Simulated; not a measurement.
# Ga2Pd2, HSE06: a self-consistent calculation at fixed positions

Program: an electronic-structure code (development build), plane waves with its own PAW datasets. The cell is a known structure type with other elements put in, at an estimated volume. It was generated, and needn't be a real material.

## Input

Lengths are in Å, energies in eV and positions fractional. Keys for the starting density, mixing and convergence are left out.

```yaml
crystal:
  lattice:
    - [3.72701712, 0.0, 0.0]
    - [0.0, 3.72701712, 0.0]
    - [0.0, 0.0, 4.70850278]
  atoms:
    - { symbol: Ga, position: [0.0, 0.0, 0.0] }
    - { symbol: Ga, position: [0.5, 0.5, 0.0] }
    - { symbol: Pd, position: [0.0, 0.5, 0.233], spin: 1.0 }
    - { symbol: Pd, position: [0.5, 0.0, 0.767], spin: 1.0 }
kpoints:
  mp_grid: { grid: [3, 3, 2], shift: [0, 0, 0] }
magnetization:
  spin_polarized: true
scf:
  occupations: { method: fermi_dirac }
hamiltonian:
  pseudopotentials: { kind: paw }
  xc: hse06
basis:
  ecutwfc: 420
```

## Result

The hybrid ran on the mesh above. Its free energy and density were then corrected to a 5×5×4 mesh, by adding the change that a PBE run showed between the two meshes.

- Free energy: -21513.8015 eV per cell, -5378.4504 eV per atom (its zero depends on the PAW datasets)
- Valence electrons: 62
- k-points at the start of the run: 6
- Spin: collinear, with every site's spin moment under 0.01 μB

Electrons near each atom are the smooth valence density's integral over a sphere (radii in Å: Ga 1.40, Pd 1.40). The spheres may overlap, only waves up to 11 Å⁻¹ are summed, and the values aren't ionic charges.

| Atom | Electrons |
|---|---|
| Ga 1 | 13.71 |
| Ga 2 | 13.71 |
| Pd 3 | 18.07 |
| Pd 4 | 18.07 |

Long-wave Fourier components of the smooth valence density, as the integral over the cell of the density times exp(-iG·r), in electrons:

| h k l | d, Å | Re | Im |
|---|---|---|---|
| 0 0 1 | 4.708 | 25.2 | 0.00 |
| 0 1 1 | 2.922 | 0.00 | 22.7 |
| 0 1 -1 | 2.922 | 0.00 | -22.7 |
| 1 0 1 | 2.922 | 0.00 | -22.7 |
| 1 0 -1 | 2.922 | 0.00 | 22.7 |
| 1 1 0 | 2.635 | -4.04 | 0.00 |
| 1 -1 0 | 2.635 | -4.04 | 0.00 |
| 0 0 2 | 2.354 | -2.26 | 0.00 |
| 1 1 1 | 2.300 | 13.3 | 0.00 |
| 1 1 -1 | 2.300 | 13.3 | 0.00 |
| 1 -1 1 | 2.300 | 13.3 | 0.00 |
| 1 -1 -1 | 2.300 | 13.3 | 0.00 |
| 0 1 2 | 1.990 | 0.00 | 3.42 |
| 0 1 -2 | 1.990 | 0.00 | -3.42 |

This state isn't known to be the ground state.
